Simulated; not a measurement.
# Ta4Te4Se4Sn, r2SCAN: a self-consistent calculation at fixed positions

Program: an electronic-structure code (development build), plane waves with its own PAW datasets. The cell is a known structure type with other elements put in, then strained and with its atoms displaced. It was generated, and needn't be a real material.

## Input

Lengths are in Å, energies in eV and positions fractional. Keys for the starting density, mixing and convergence are left out.

```yaml
crystal:
  lattice:
    - [0.012049, 5.510361, 5.632653]
    - [5.459451, 0.063502, 5.581199]
    - [5.559838, 5.559295, -0.036885]
  atoms:
    - { symbol: Ta, position: [0.608192, 0.582649, 0.589548] }
    - { symbol: Ta, position: [0.19449, 0.641366, 0.594864] }
    - { symbol: Ta, position: [0.58512, 0.584895, 0.202516] }
    - { symbol: Ta, position: [0.594533, 0.227995, 0.569652] }
    - { symbol: Te, position: [0.865778, 0.848492, 0.879332] }
    - { symbol: Te, position: [0.440101, 0.869702, 0.842051] }
    - { symbol: Te, position: [0.850095, 0.851651, 0.436987] }
    - { symbol: Te, position: [0.865128, 0.397081, 0.847098] }
    - { symbol: Se, position: [0.396311, 0.357524, 0.356843] }
    - { symbol: Se, position: [0.888711, 0.372506, 0.373553] }
    - { symbol: Se, position: [0.379588, 0.353685, 0.908638] }
    - { symbol: Se, position: [0.384699, 0.910468, 0.355573] }
    - { symbol: Sn, position: [0.004604, 0.000583, 0.021168] }
kpoints:
  mp_grid: { grid: [3, 3, 3], shift: [0.5, 0.0, 0.0] }
magnetization:
  spin_polarized: false
scf:
  occupations: { method: fermi_dirac, width: 0.0341 }
  lower_state_search: "off"
hamiltonian:
  pseudopotentials: { kind: paw }
  xc: r2scan
basis:
  ecutwfc: 500
```

## Result

- Free energy: -95713.1595 eV per cell, -7362.5507 eV per atom (its zero depends on the PAW datasets)
- Energy extrapolated to zero smearing: -95713.1455 eV per cell
- Valence electrons: 194
- k-points at the start of the run: 14
- Spin: not polarised

Electrons near each atom are the smooth valence density's integral over a sphere (radii in Å: Ta 1.40, Te 1.40, Se 1.40, Sn 1.40). The spheres may overlap, only waves up to 11 Å⁻¹ are summed, and the values aren't ionic charges.

| Atom | Electrons |
|---|---|
| Ta 1 | 11.24 |
| Ta 2 | 10.99 |
| Ta 3 | 11.20 |
| Ta 4 | 11.32 |
| Te 5 | 14.21 |
| Te 6 | 14.21 |
| Te 7 | 14.26 |
| Te 8 | 14.28 |
| Se 9 | 15.36 |
| Se 10 | 15.26 |
| Se 11 | 15.01 |
| Se 12 | 15.10 |
| Sn 13 | 12.39 |

Long-wave Fourier components of the smooth valence density, as its integral over the cell times exp(-iG·r), in electrons:

| h k l | d, Å | Re | Im |
|---|---|---|---|
| 0 0 1 | 6.473 | -16.2 | 6.59 |
| 1 1 1 | 6.416 | -12.1 | -8.93 |
| 1 0 0 | 6.395 | -19.4 | 15.8 |
| 0 1 0 | 6.317 | -13.2 | 7.21 |
| 1 1 0 | 5.625 | 11.4 | -0.38 |
| 0 1 1 | 5.502 | 8.93 | -1.34 |
| 1 0 1 | 5.502 | 10.7 | 0.19 |
| 1 0 -1 | 3.965 | 16.9 | -8.22 |
| 2 1 1 | 3.939 | 15.6 | 5.49 |
| 1 1 2 | 3.931 | 14.5 | 2.50 |
| 0 1 -1 | 3.928 | 18.6 | -1.46 |
| 1 2 1 | 3.902 | 15.4 | -6.16 |
| 1 -1 0 | 3.852 | 13.8 | -9.44 |
| 1 1 -1 | 3.397 | 11.3 | -1.36 |

This state isn't known to be the ground state.
